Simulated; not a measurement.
# PbCr3O, PBE: a self-consistent calculation at fixed positions

Program: an electronic-structure code (development build), plane waves with its own PAW datasets. The cell is a slab in vacuum. It was generated, and needn't be a real material.

## Input

Lengths are in Å, energies in eV and positions fractional. Keys for the starting density, mixing and convergence are left out.

```yaml
crystal:
  lattice:
    - [4.096188, 0.0, 0.0]
    - [-0.047192, -4.33939, 0.0]
    - [0.0, 0.0, 15.823392]
  atoms:
    - { symbol: Pb, position: [0.50777, 0.451025, 0.205097] }
    - { symbol: Cr, position: [0.023157, 0.989923, 0.199351] }
    - { symbol: Cr, position: [0.954113, 0.472226, 0.070187] }
    - { symbol: Cr, position: [0.475116, 0.997478, 0.059798] }
    - { symbol: O, position: [0.994896, 0.007887, 0.068056] }
kpoints:
  mp_grid: { grid: [5, 4, 1], shift: [0.0, 0.0, 0.0] }
magnetization:
  spin_polarized: false
scf:
  occupations: { method: fermi_dirac }
  lower_state_search: "off"
hamiltonian:
  pseudopotentials: { kind: paw }
  xc: pbe
basis:
  ecutwfc: 420
```

## Result

- Free energy: -22600.0309 eV per cell, -4520.0062 eV per atom (its zero depends on the PAW datasets)
- Energy extrapolated to zero smearing: -22599.8404 eV per cell
- Valence electrons: 62
- k-points at the start of the run: 11
- Spin: not polarised

Electrons near each atom are the smooth valence density's integral over a sphere (radii in Å: Pb 1.40, Cr 1.40, O 0.95). The spheres may overlap, only waves up to 11 Å⁻¹ are summed, and the values aren't ionic charges.

| Atom | Electrons |
|---|---|
| Pb 1 | 12.09 |
| Cr 2 | 13.04 |
| Cr 3 | 13.09 |
| Cr 4 | 13.17 |
| O 5 | 5.65 |

Long-wave Fourier components of the smooth valence density, as its integral over the cell times exp(-iG·r), in electrons:

| h k l | d, Å | Re | Im |
|---|---|---|---|
| 0 0 1 | 15.823 | 38.7 | -39.5 |
| 0 0 2 | 7.912 | 0.43 | -37.9 |
| 0 0 3 | 5.274 | -8.70 | -13.5 |
| 0 1 0 | 4.339 | 6.78 | -4.46 |
| 0 1 1 | 4.185 | 2.74 | -5.42 |
| 0 1 -1 | 4.185 | 8.95 | 0.47 |
| 1 0 0 | 4.096 | 5.75 | 0.44 |
| 1 0 1 | 3.965 | 4.33 | -2.56 |
| 1 0 -1 | 3.965 | 4.94 | 4.56 |
| 0 0 4 | 3.956 | 4.97 | -7.39 |
| 0 1 2 | 3.805 | 0.58 | -3.94 |
| 0 1 -2 | 3.805 | 5.82 | 5.13 |
| 1 0 2 | 3.637 | 1.84 | -4.04 |
| 1 0 -2 | 3.637 | 0.58 | 7.37 |

This state isn't known to be the ground state.
